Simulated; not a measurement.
# Rh2Si2Er, PBE: a self-consistent calculation at fixed positions

Program: an electronic-structure code (development build), plane waves with its own PAW datasets. The cell is a known structure type with other elements put in, then strained and with its atoms displaced. It was generated, and needn't be a real material.

## Input

Lengths are in Å, energies in eV and positions fractional. Keys for the starting density, mixing and convergence are left out.

```yaml
crystal:
  lattice:
    - [0.109458, 4.135467, -0.044966]
    - [4.175189, 0.109458, -0.001299]
    - [2.143886, 2.176547, -5.029825]
  atoms:
    - { symbol: Rh, position: [0.739016, 0.216731, 0.529317] }
    - { symbol: Rh, position: [0.233209, 0.762576, 0.531946] }
    - { symbol: Si, position: [0.408852, 0.343859, 0.267877] }
    - { symbol: Si, position: [0.666571, 0.633683, 0.742589] }
    - { symbol: Er, position: [0.021668, 0.990242, 0.003118] }
kpoints:
  mp_grid: { grid: [5, 5, 4], shift: [0.5, 0.5, 0.0] }
magnetization:
  spin_polarized: false
scf:
  occupations: { method: fermi_dirac }
  lower_state_search: "off"
hamiltonian:
  pseudopotentials: { kind: paw }
  xc: pbe
basis:
  ecutwfc: 420
```

## Result

- Free energy: -26167.9610 eV per cell, -5233.5922 eV per atom (its zero depends on the PAW datasets)
- Energy extrapolated to zero smearing: -26167.6577 eV per cell
- Valence electrons: 64
- k-points at the start of the run: 51
- Spin: not polarised

Electrons near each atom are the smooth valence density's integral over a sphere (radii in Å: Rh 1.40, Si 1.40, Er 1.40). The spheres may overlap, only waves up to 11 Å⁻¹ are summed, and the values aren't ionic charges.

| Atom | Electrons |
|---|---|
| Rh 1 | 16.57 |
| Rh 2 | 16.61 |
| Si 3 | 3.66 |
| Si 4 | 4.07 |
| Er 5 | 19.95 |

Long-wave Fourier components of the smooth valence density, as the integral over the cell of the density times exp(-iG·r), in electrons:

| h k l | d, Å | Re | Im |
|---|---|---|---|
| 0 0 1 | 5.006 | -9.95 | 5.13 |
| 0 1 0 | 3.850 | 18.1 | 1.11 |
| 0 1 1 | 3.850 | 10.1 | 1.08 |
| 1 0 1 | 3.848 | 13.8 | -1.90 |
| 1 0 0 | 3.789 | 14.5 | -1.62 |
| 1 1 1 | 3.015 | -4.70 | -1.00 |
| 1 -1 0 | 2.861 | -4.76 | -3.83 |
| 1 0 2 | 2.624 | 14.1 | -2.66 |
| 0 1 -1 | 2.606 | 11.7 | 0.52 |
| 0 1 2 | 2.606 | 17.0 | -0.66 |
| 1 1 2 | 2.601 | 31.1 | -5.73 |
| 1 0 -1 | 2.569 | 13.4 | -1.86 |
| 1 1 0 | 2.565 | 30.8 | 1.87 |
| 0 0 2 | 2.503 | 28.1 | -7.15 |

This state isn't known to be the ground state. Spin polarisation was switched off, and a magnetic state may lie much lower.
